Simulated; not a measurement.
# O8Sn6, PBE: a self-consistent calculation at fixed positions

Program: an electronic-structure code (development build), plane waves with its own PAW datasets. The cell is a known structure type with other elements put in, then strained and with its atoms displaced. It was generated, and needn't be a real material.

## Input

Lengths are in Å, energies in eV and positions fractional. Keys for the starting density, mixing and convergence are left out.

```yaml
crystal:
  lattice:
    - [4.202677, 7.383348, -0.007964]
    - [-4.164444, 7.361274, 0.056609]
    - [-0.024705, 0.010745, 3.238134]
  atoms:
    - { symbol: O, position: [0.334267, 0.331222, 0.268541] }
    - { symbol: O, position: [0.669624, 0.666273, 0.755889] }
    - { symbol: O, position: [0.343594, 0.697711, 0.24435] }
    - { symbol: O, position: [0.30207, 0.034673, 0.716779] }
    - { symbol: O, position: [0.967051, 0.345556, 0.235243] }
    - { symbol: O, position: [0.654434, 0.312314, 0.76224] }
    - { symbol: O, position: [0.695299, 0.949339, 0.290137] }
    - { symbol: O, position: [0.032086, 0.65677, 0.752783] }
    - { symbol: Sn, position: [0.19726, 0.557252, 0.248758] }
    - { symbol: Sn, position: [0.425522, 0.762379, 0.747041] }
    - { symbol: Sn, position: [0.250337, 0.184873, 0.249656] }
    - { symbol: Sn, position: [0.813524, 0.422249, 0.722865] }
    - { symbol: Sn, position: [0.566194, 0.228594, 0.237646] }
    - { symbol: Sn, position: [0.771504, 0.813, 0.7413] }
kpoints:
  mp_grid: { grid: [3, 3, 6], shift: [0.5, 0.0, 0.0] }
magnetization:
  spin_polarized: false
scf:
  occupations: { method: fermi_dirac }
  lower_state_search: "off"
hamiltonian:
  pseudopotentials: { kind: paw }
  xc: pbe
basis:
  ecutwfc: 420
```

## Result

- Free energy: -40659.9709 eV per cell, -2904.2836 eV per atom (its zero depends on the PAW datasets)
- Energy extrapolated to zero smearing: -40659.9073 eV per cell
- Valence electrons: 132
- k-points at the start of the run: 28
- Spin: not polarised

Electrons near each atom are the smooth valence density's integral over a sphere (radii in Å: O 0.95, Sn 1.40). The spheres may overlap, only waves up to 11 Å⁻¹ are summed, and the values aren't ionic charges.

| Atom | Electrons |
|---|---|
| O 1 | 6.48 |
| O 2 | 6.16 |
| O 3 | 5.82 |
| O 4 | 5.87 |
| O 5 | 5.82 |
| O 6 | 5.77 |
| O 7 | 5.95 |
| O 8 | 5.85 |
| Sn 9 | 13.60 |
| Sn 10 | 13.36 |
| Sn 11 | 13.57 |
| Sn 12 | 13.34 |
| Sn 13 | 13.44 |
| Sn 14 | 13.66 |

Long-wave Fourier components of the smooth valence density, as its integral over the cell times exp(-iG·r), in electrons:

| h k l | d, Å | Re | Im |
|---|---|---|---|
| 1 1 0 | 7.372 | -18.0 | 1.27 |
| 1 0 0 | 7.293 | -16.6 | -0.98 |
| 0 1 0 | 7.260 | -15.3 | -0.67 |
| 2 1 0 | 4.247 | -10.6 | -0.32 |
| 1 2 0 | 4.228 | -9.98 | 0.96 |
| 1 -1 0 | 4.183 | -9.77 | -0.51 |
| 2 2 0 | 3.686 | -28.8 | -4.85 |
| 2 0 0 | 3.647 | -27.8 | 4.02 |
| 0 2 0 | 3.630 | -26.6 | 1.56 |
| 0 0 1 | 3.238 | -2.73 | 0.02 |
| 0 1 1 | 2.975 | -29.8 | -0.72 |
| 1 1 1 | 2.972 | 30.1 | 3.18 |
| 1 0 -1 | 2.970 | 29.2 | -2.63 |
| 1 1 -1 | 2.957 | -26.2 | -1.17 |

This state isn't known to be the ground state.
